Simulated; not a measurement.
# Ge4Ce2, r2SCAN: a self-consistent calculation at fixed positions

Program: an electronic-structure code (development build), plane waves with its own PAW datasets. The cell matches entry 1529991 of the Crystallography Open Database, at 0.982 times its volume per atom.

## Input

Lengths are in Å, energies in eV and positions fractional. Keys for the starting density, mixing and convergence are left out.

```yaml
crystal:
  lattice:
    - [-2.09192487, 2.09192487, 7.04695452]
    - [2.09192487, -2.09192487, 7.04695452]
    - [2.09192487, 2.09192487, -7.04695452]
  atoms:
    - { symbol: Ge, position: [0.415, 0.415, 0.0] }
    - { symbol: Ge, position: [0.165, 0.665, 0.5] }
    - { symbol: Ge, position: [0.335, 0.835, 0.5] }
    - { symbol: Ge, position: [0.585, 0.585, 0.0] }
    - { symbol: Ce, position: [0.0, 0.0, 0.0] }
    - { symbol: Ce, position: [0.75, 0.25, 0.5] }
kpoints:
  mp_grid: { grid: [5, 5, 6], shift: [0.5, 0.5, 0.0] }
magnetization:
  spin_polarized: false
scf:
  occupations: { method: gaussian, width: 0.0189 }
  lower_state_search: standard
hamiltonian:
  pseudopotentials: { kind: paw }
  xc: r2scan
basis:
  ecutwfc: 500
```

## Result

- Free energy: -30394.2082 eV per cell, -5065.7014 eV per atom (its zero depends on the PAW datasets)
- Energy extrapolated to zero smearing: -30394.2071 eV per cell
- Valence electrons: 80
- k-points at the start of the run: 48
- Spin: not polarised

Electrons near each atom are the smooth valence density's integral over a sphere (radii in Å: Ge 1.40, Ce 1.40). The spheres may overlap, only waves up to 11 Å⁻¹ are summed, and the values aren't ionic charges.

| Atom | Electrons |
|---|---|
| Ge 1 | 13.39 |
| Ge 2 | 13.39 |
| Ge 3 | 13.39 |
| Ge 4 | 13.39 |
| Ce 5 | 9.39 |
| Ce 6 | 9.39 |

Long-wave Fourier components of the smooth valence density, as its integral over the cell times exp(-iG·r), in electrons:

| h k l | d, Å | Re | Im |
|---|---|---|---|
| 0 1 0 | 4.011 | -12.5 | 12.5 |
| 0 1 -1 | 4.011 | -12.5 | -12.5 |
| 1 0 0 | 4.011 | -12.5 | -12.5 |
| 1 0 -1 | 4.011 | -12.5 | 12.5 |
| 2 2 -2 | 3.523 | -11.1 | 0.00 |
| 1 2 -2 | 3.124 | 5.41 | -5.41 |
| 1 2 -1 | 3.124 | 5.41 | 5.41 |
| 2 1 -2 | 3.124 | 5.41 | 5.41 |
| 2 1 -1 | 3.124 | 5.41 | -5.41 |
| 0 2 -1 | 2.728 | 25.1 | 0.00 |
| 1 1 0 | 2.728 | 25.1 | 0.00 |
| 1 1 -2 | 2.728 | 25.1 | 0.00 |
| 2 0 -1 | 2.728 | 25.1 | 0.00 |
| 2 3 -3 | 2.338 | 17.3 | 17.3 |

This state isn't known to be the ground state.
